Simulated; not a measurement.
# TlAu2P2Se6, a composed functional: a self-consistent calculation at fixed positions

Program: an electronic-structure code (development build), plane waves with its own PAW datasets. The cell is a crystal's, with a point defect. It was generated, and needn't be a real material.

## Input

Lengths are in Å, energies in eV and positions fractional. Keys for the starting density, mixing and convergence are left out.

```yaml
crystal:
  lattice:
    - [6.14194, 3.558197, 0.092606]
    - [6.123612, -3.526897, 0.015743]
    - [-2.013535, -3.624647, -7.338946]
  atoms:
    - { symbol: Tl, position: [0.940403, 0.714339, 0.22738] }
    - { symbol: Au, position: [0.235204, 0.757837, 0.997876] }
    - { symbol: Au, position: [0.758821, 0.241895, 0.999256] }
    - { symbol: P, position: [0.382676, 0.027897, 0.348204] }
    - { symbol: P, position: [0.625953, 0.967139, 0.652178] }
    - { symbol: Se, position: [0.418916, 0.238449, 0.184103] }
    - { symbol: Se, position: [0.578248, 0.764714, 0.810635] }
    - { symbol: Se, position: [0.990533, 0.817471, 0.672683] }
    - { symbol: Se, position: [0.526444, 0.678204, 0.329608] }
    - { symbol: Se, position: [0.011182, 0.190814, 0.325889] }
    - { symbol: Se, position: [0.482569, 0.318162, 0.674918] }
kpoints:
  mp_grid: { grid: [4, 3, 3], shift: [0.5, 0.5, 0.0] }
magnetization:
  spin_polarized: false
scf:
  occupations: { method: fermi_dirac }
  lower_state_search: "off"
hamiltonian:
  pseudopotentials: { kind: paw }
  xc:
    exchange: { pbe: { weight: 1.0, kappa: 1.198, mu: 0.1467 } }
    correlation: lyp
basis:
  ecutwfc: 420
```

## Result

- Free energy: -71434.2373 eV per cell, -6494.0216 eV per atom (its zero depends on the PAW datasets)
- Energy extrapolated to zero smearing: -71434.1539 eV per cell
- Valence electrons: 157
- k-points at the start of the run: 18
- Spin: not polarised

Electrons near each atom are the smooth valence density's integral over a sphere (radii in Å: Tl 1.40, Au 1.40, P 1.39, Se 1.40). The spheres may overlap, only waves up to 11 Å⁻¹ are summed, and the values aren't ionic charges.

| Atom | Electrons |
|---|---|
| Tl 1 | 11.14 |
| Au 2 | 17.84 |
| Au 3 | 17.85 |
| P 4 | 5.07 |
| P 5 | 5.09 |
| Se 6 | 14.98 |
| Se 7 | 14.99 |
| Se 8 | 15.15 |
| Se 9 | 15.11 |
| Se 10 | 15.13 |
| Se 11 | 15.11 |

Long-wave Fourier components of the smooth valence density, as its integral over the cell times exp(-iG·r), in electrons:

| h k l | d, Å | Re | Im |
|---|---|---|---|
| 0 0 1 | 7.281 | 15.5 | -10.6 |
| 1 0 -1 | 5.949 | 8.34 | 10.1 |
| 1 1 0 | 5.900 | 22.8 | 9.10 |
| 0 1 0 | 5.868 | 7.84 | 9.98 |
| 0 1 1 | 5.378 | -18.5 | 3.96 |
| 1 1 -1 | 5.355 | 40.5 | -4.48 |
| 1 0 0 | 5.312 | -17.2 | 4.31 |
| 1 0 -2 | 4.124 | 16.4 | -1.11 |
| 1 1 1 | 4.072 | -0.37 | 8.47 |
| 0 1 -1 | 4.041 | 15.5 | -2.29 |
| 0 0 2 | 3.641 | -26.8 | -2.07 |
| 0 1 2 | 3.584 | -13.5 | -7.52 |
| 1 1 -2 | 3.564 | -22.6 | -6.75 |
| 2 1 -1 | 3.549 | 10.1 | -6.01 |

This state isn't known to be the ground state.
